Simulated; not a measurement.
# Ru2F6, PBE +U: a self-consistent calculation at fixed positions

Program: an electronic-structure code (development build), plane waves with its own PAW datasets. The cell is strained, with displaced atoms. It was generated, and needn't be a real material.

## Input

Lengths are in Å, energies in eV and positions fractional. Keys for the starting density, mixing and convergence are left out.

```yaml
crystal:
  lattice:
    - [0.061298, -2.797681, 4.133089]
    - [2.200903, -1.614169, -4.096529]
    - [3.14874, 1.606605, 4.172129]
  atoms:
    - { symbol: Ru, position: [0.003262, 0.005305, 0.99566] }
    - { symbol: Ru, position: [0.498384, 0.50571, 0.50975] }
    - { symbol: F, position: [0.385678, 0.891883, 0.767472] }
    - { symbol: F, position: [0.085538, 0.260489, 0.759617] }
    - { symbol: F, position: [0.738986, 0.604303, 0.751002] }
    - { symbol: F, position: [0.595547, 0.086779, 0.258226] }
    - { symbol: F, position: [0.91608, 0.750191, 0.247071] }
    - { symbol: F, position: [0.251617, 0.392031, 0.2592] }
kpoints:
  mp_grid: { grid: [5, 5, 4], shift: [0.5, 0.5, 0.0] }
magnetization:
  spin_polarized: true
scf:
  occupations: { method: fermi_dirac }
hamiltonian:
  pseudopotentials: { kind: paw }
  xc: pbe
  hubbard:
    projectors: all-electron-ortho-atomic
    sites: [{ species: Ru, l: d, u_eff: 1.97 }]
    double_counting: amf
basis:
  ecutwfc: 420
```

## Result

- Free energy: -16605.1614 eV per cell, -2075.6452 eV per atom (its zero depends on the PAW datasets)
- Energy extrapolated to zero smearing: -16605.1590 eV per cell
- Valence electrons: 74
- k-points at the start of the run: 51
- Spin: collinear
- Total spin moment of the cell: about 0.0 μB

Electrons near each atom are the smooth valence density's integral over a sphere (radii in Å: Ru 1.40, F 0.96). The spheres may overlap, only waves up to 11 Å⁻¹ are summed, and the values aren't ionic charges. The spin moments are the program's own, from other spheres that don't overlap.

| Atom | Electrons | Spin moment, μB |
|---|---|---|
| Ru 1 | 15.45 | -0.54 |
| Ru 2 | 15.49 | 0.54 |
| F 3 | 6.80 | 0.00 |
| F 4 | 6.74 | -0.01 |
| F 5 | 6.76 | 0.01 |
| F 6 | 6.74 | -0.01 |
| F 7 | 6.71 | 0.00 |
| F 8 | 6.75 | 0.01 |

Long-wave Fourier components of the smooth valence density, as its integral over the cell times exp(-iG·r), in electrons:

| h k l | d, Å | Re | Im |
|---|---|---|---|
| 0 0 1 | 4.576 | 0.55 | 1.02 |
| 1 -1 1 | 4.129 | -1.20 | 0.42 |
| 1 0 0 | 4.109 | 0.42 | -0.99 |
| 0 1 0 | 4.053 | -0.04 | 0.60 |
| 1 0 1 | 3.679 | 23.5 | -0.79 |
| 0 1 -1 | 3.648 | 24.4 | 1.14 |
| 1 -1 0 | 3.592 | 23.1 | 1.03 |
| 1 -1 2 | 2.719 | 14.8 | -1.40 |
| 1 0 -1 | 2.672 | 16.0 | -0.15 |
| 0 1 1 | 2.653 | 15.4 | -1.22 |
| 2 -1 1 | 2.495 | -1.69 | 0.19 |
| 1 1 0 | 2.479 | 1.94 | -1.01 |
| 1 -2 1 | 2.460 | 3.84 | 1.41 |
| 1 0 2 | 2.331 | 0.92 | 0.65 |

This state isn't known to be the ground state.
